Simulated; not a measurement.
# O6V2Li2, PBE: a self-consistent calculation at fixed positions

Program: an electronic-structure code (development build), plane waves with its own PAW datasets. The cell is a known structure type with other elements put in, at an estimated volume. It was generated, and needn't be a real material.

## Input

Lengths are in Å, energies in eV and positions fractional. Keys for the starting density, mixing and convergence are left out.

```yaml
crystal:
  lattice:
    - [5.12512674, 0.0, 0.0]
    - [-2.56256337, 4.43849549, 0.0]
    - [0.0, -2.95899327, 4.48847183]
  atoms:
    - { symbol: O, position: [0.1243, 0.4999, 0.2499], spin: 0.0 }
    - { symbol: O, position: [0.75, 0.8743, 0.2499], spin: 0.0 }
    - { symbol: O, position: [0.3756, 0.1256, 0.2499], spin: 0.0 }
    - { symbol: O, position: [0.25, 0.1256, 0.7499], spin: 0.0 }
    - { symbol: O, position: [0.8756, 0.4999, 0.7499], spin: 0.0 }
    - { symbol: O, position: [0.6243, 0.8743, 0.7499], spin: 0.0 }
    - { symbol: V, position: [0.0, 0.0, 0.0], spin: 2.0 }
    - { symbol: V, position: [0.5, 0.0, 0.5], spin: 2.0 }
    - { symbol: Li, position: [0.25, 0.5, 0.75], spin: 0.0 }
    - { symbol: Li, position: [0.75, 0.5, 0.25], spin: 0.0 }
kpoints:
  mp_grid: { grid: [4, 5, 4], shift: [0.5, 0.5, 0.5] }
magnetization:
  spin_polarized: true
scf:
  occupations: { method: fermi_dirac }
hamiltonian:
  pseudopotentials: { kind: paw }
  xc: pbe
basis:
  ecutwfc: 420
```

## Result

- Free energy: -9645.0275 eV per cell, -964.5027 eV per atom (its zero depends on the PAW datasets)
- Energy extrapolated to zero smearing: -9645.0246 eV per cell
- Valence electrons: 68
- k-points at the start of the run: 40
- Spin: collinear, with every site's spin moment under 0.01 μB

Electrons near each atom are the smooth valence density's integral over a sphere (radii in Å: O 0.95, V 1.40, Li 1.40). The spheres may overlap, only waves up to 11 Å⁻¹ are summed, and the values aren't ionic charges.

| Atom | Electrons |
|---|---|
| O 1 | 5.62 |
| O 2 | 5.62 |
| O 3 | 5.62 |
| O 4 | 5.62 |
| O 5 | 5.62 |
| O 6 | 5.62 |
| V 7 | 12.91 |
| V 8 | 12.91 |
| Li 9 | 3.50 |
| Li 10 | 3.50 |

Long-wave Fourier components of the smooth valence density, as the integral over the cell of the density times exp(-iG·r), in electrons:

| h k l | d, Å | Re | Im |
|---|---|---|---|
| 0 1 0 | 3.706 | 18.3 | 0.00 |
| 1 0 -1 | 3.706 | 18.3 | 0.00 |
| 1 -1 1 | 3.706 | 18.3 | 0.00 |
| 0 1 -2 | 2.682 | 15.0 | 0.01 |
| 1 0 1 | 2.682 | 15.0 | -0.01 |
| 1 -1 -1 | 2.682 | 15.0 | 0.01 |
| 1 1 -1 | 2.563 | 6.50 | 0.00 |
| 1 -2 1 | 2.563 | 6.50 | 0.00 |
| 2 -1 0 | 2.563 | 6.50 | 0.00 |
| 0 0 2 | 2.244 | -11.4 | -0.03 |
| 1 1 0 | 2.225 | -16.6 | -0.01 |
| 1 1 -2 | 2.225 | 16.6 | -0.01 |
| 1 -2 0 | 2.225 | 16.6 | -0.01 |
| 1 -2 2 | 2.225 | -16.6 | -0.01 |

This state isn't known to be the ground state.
